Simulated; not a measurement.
# Cs2H6B6, PBE: a self-consistent calculation at fixed positions

Program: an electronic-structure code (development build), plane waves with its own PAW datasets. The cell is strained, with displaced atoms. It was generated, and needn't be a real material.

## Input

Lengths are in Å, energies in eV and positions fractional. Keys for the starting density, mixing and convergence are left out.

```yaml
crystal:
  lattice:
    - [-0.218519, 4.841189, 5.054508]
    - [4.62722, -0.02136, 4.857348]
    - [4.565471, 4.58228, 0.040389]
  atoms:
    - { symbol: Cs, position: [0.243608, 0.237461, 0.262689] }
    - { symbol: Cs, position: [0.753235, 0.750236, 0.762474] }
    - { symbol: H, position: [0.765949, 0.235385, 0.21431] }
    - { symbol: H, position: [0.246946, 0.780426, 0.221403] }
    - { symbol: H, position: [0.242051, 0.747257, 0.748243] }
    - { symbol: H, position: [0.744502, 0.235395, 0.767013] }
    - { symbol: H, position: [0.250254, 0.245, 0.750542] }
    - { symbol: H, position: [0.761727, 0.745261, 0.236802] }
    - { symbol: B, position: [0.897446, 0.090919, 0.140444] }
    - { symbol: B, position: [0.107322, 0.869629, 0.120588] }
    - { symbol: B, position: [0.120349, 0.852336, 0.882444] }
    - { symbol: B, position: [0.875507, 0.121046, 0.865073] }
    - { symbol: B, position: [0.132604, 0.124254, 0.872416] }
    - { symbol: B, position: [0.882329, 0.859655, 0.128204] }
kpoints:
  mp_grid: { grid: [3, 4, 4], shift: [0.5, 0.5, 0.0] }
magnetization:
  spin_polarized: false
scf:
  occupations: { method: fermi_dirac, width: 0.0286 }
  lower_state_search: "off"
hamiltonian:
  pseudopotentials: { kind: paw }
  xc: pbe
basis:
  ecutwfc: 420
```

## Result

- Free energy: -12374.4152 eV per cell, -883.8868 eV per atom (its zero depends on the PAW datasets)
- Energy extrapolated to zero smearing: -12374.4152 eV per cell
- Valence electrons: 42
- k-points at the start of the run: 24
- Spin: not polarised

Electrons near each atom are the smooth valence density's integral over a sphere (radii in Å: Cs 1.40, H 0.66, B 1.15). The spheres may overlap, only waves up to 11 Å⁻¹ are summed, and the values aren't ionic charges.

| Atom | Electrons |
|---|---|
| Cs 1 | 6.69 |
| Cs 2 | 6.69 |
| H 3 | 0.88 |
| H 4 | 0.81 |
| H 5 | 0.84 |
| H 6 | 0.86 |
| H 7 | 0.79 |
| H 8 | 0.81 |
| B 9 | 4.05 |
| B 10 | 4.26 |
| B 11 | 3.81 |
| B 12 | 3.59 |
| B 13 | 3.46 |
| B 14 | 3.88 |

Long-wave Fourier components of the smooth valence density, as its integral over the cell times exp(-iG·r), in electrons:

| h k l | d, Å | Re | Im |
|---|---|---|---|
| 1 0 0 | 5.785 | 11.7 | -0.18 |
| 0 1 0 | 5.485 | 11.1 | 0.92 |
| 1 1 1 | 5.438 | 9.35 | 0.67 |
| 0 0 1 | 5.379 | 10.6 | -0.06 |
| 1 1 0 | 4.929 | -0.54 | 0.43 |
| 1 0 1 | 4.712 | -0.16 | 0.05 |
| 0 1 1 | 4.698 | -0.19 | 0.80 |
| 2 1 1 | 3.490 | 9.93 | 0.00 |
| 1 0 -1 | 3.454 | 9.74 | 1.07 |
| 1 -1 0 | 3.428 | 9.97 | -0.71 |
| 1 2 1 | 3.350 | 8.73 | 0.10 |
| 0 1 -1 | 3.328 | 8.67 | 1.79 |
| 1 1 2 | 3.234 | 8.28 | -1.11 |
| 2 1 0 | 3.031 | 1.69 | 0.48 |

This state isn't known to be the ground state.
